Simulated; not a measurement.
# S4C4Pb2N4, a composed functional: a self-consistent calculation at fixed positions

Program: an electronic-structure code (development build), plane waves with its own PAW datasets. The cell is a slab in vacuum. It was generated, and needn't be a real material.

## Input

Lengths are in Å, energies in eV and positions fractional. Keys for the starting density, mixing and convergence are left out.

```yaml
crystal:
  lattice:
    - [8.145492, 0.0, 0.0]
    - [0.035675, 5.814341, 0.0]
    - [0.0, 0.0, 21.00741916]
  atoms:
    - { symbol: S, position: [0.84235, 0.338786, 0.46448116] }
    - { symbol: S, position: [0.690651, 0.927013, 0.55925768] }
    - { symbol: S, position: [0.17997, 0.984574, 0.53343013] }
    - { symbol: S, position: [0.34296, 0.450264, 0.43301925] }
    - { symbol: C, position: [0.907396, 0.592412, 0.43927159] }
    - { symbol: C, position: [0.600355, 0.926776, 0.49325777] }
    - { symbol: C, position: [0.112725, 0.758924, 0.56291863] }
    - { symbol: C, position: [0.394838, 0.437501, 0.5047633] }
    - { symbol: Pb, position: [0.744853, 0.423418, 0.59538105] }
    - { symbol: Pb, position: [0.239719, 0.925865, 0.40461896] }
    - { symbol: "N", position: [0.93515, 0.785148, 0.41685779] }
    - { symbol: "N", position: [0.53804, 0.927186, 0.4461854] }
    - { symbol: "N", position: [0.049966, 0.588063, 0.58113567] }
    - { symbol: "N", position: [0.445991, 0.437273, 0.55523354] }
kpoints:
  mp_grid: { grid: [3, 3, 1], shift: [0.0, 0.5, 0.0] }
magnetization:
  spin_polarized: false
scf:
  occupations: { method: fermi_dirac, width: 0.0158 }
  lower_state_search: "off"
hamiltonian:
  pseudopotentials: { kind: paw }
  xc: { exchange: { b88: 0.8, slater: 0.2 }, correlation: pbe }
efield:
  axis: 3
  dipole_correction: true
basis:
  ecutwfc: 420
```

## Result

- Free energy: -29818.5186 eV per cell, -2129.8942 eV per atom (its zero depends on the PAW datasets)
- Energy extrapolated to zero smearing: -29818.5186 eV per cell
- Valence electrons: 88
- k-points at the start of the run: 5
- Spin: not polarised

Electrons near each atom are the smooth valence density's integral over a sphere (radii in Å: S 1.32, C 1.06, Pb 1.40, N 1.02). The spheres may overlap, only waves up to 11 Å⁻¹ are summed, and the values aren't ionic charges.

| Atom | Electrons |
|---|---|
| S 1 | 5.56 |
| S 2 | 5.79 |
| S 3 | 5.81 |
| S 4 | 5.78 |
| C 5 | 4.57 |
| C 6 | 5.21 |
| C 7 | 4.95 |
| C 8 | 5.10 |
| Pb 9 | 11.76 |
| Pb 10 | 11.79 |
| N 11 | 5.11 |
| N 12 | 5.44 |
| N 13 | 5.25 |
| N 14 | 5.36 |

Long-wave Fourier components of the smooth valence density, as its integral over the cell times exp(-iG·r), in electrons:

| h k l | d, Å | Re | Im |
|---|---|---|---|
| 0 0 1 | 21.007 | -78.4 | -0.36 |
| 0 0 2 | 10.504 | 53.2 | 0.53 |
| 1 0 0 | 8.145 | 0.52 | -0.34 |
| 1 0 1 | 7.594 | -10.4 | -0.05 |
| 1 0 -1 | 7.594 | 11.1 | 0.63 |
| 0 0 3 | 7.003 | -21.6 | -0.43 |
| 1 0 2 | 6.437 | 13.9 | 0.33 |
| 1 0 -2 | 6.437 | -19.0 | -0.67 |
| 0 1 0 | 5.814 | -3.65 | 9.42 |
| 0 1 1 | 5.604 | 8.22 | -18.8 |
| 0 1 -1 | 5.604 | -2.20 | 2.46 |
| 1 0 3 | 5.310 | -9.31 | -0.37 |
| 1 0 -3 | 5.310 | 19.8 | 0.42 |
| 0 0 4 | 5.252 | -6.40 | 0.11 |

This state isn't known to be the ground state.
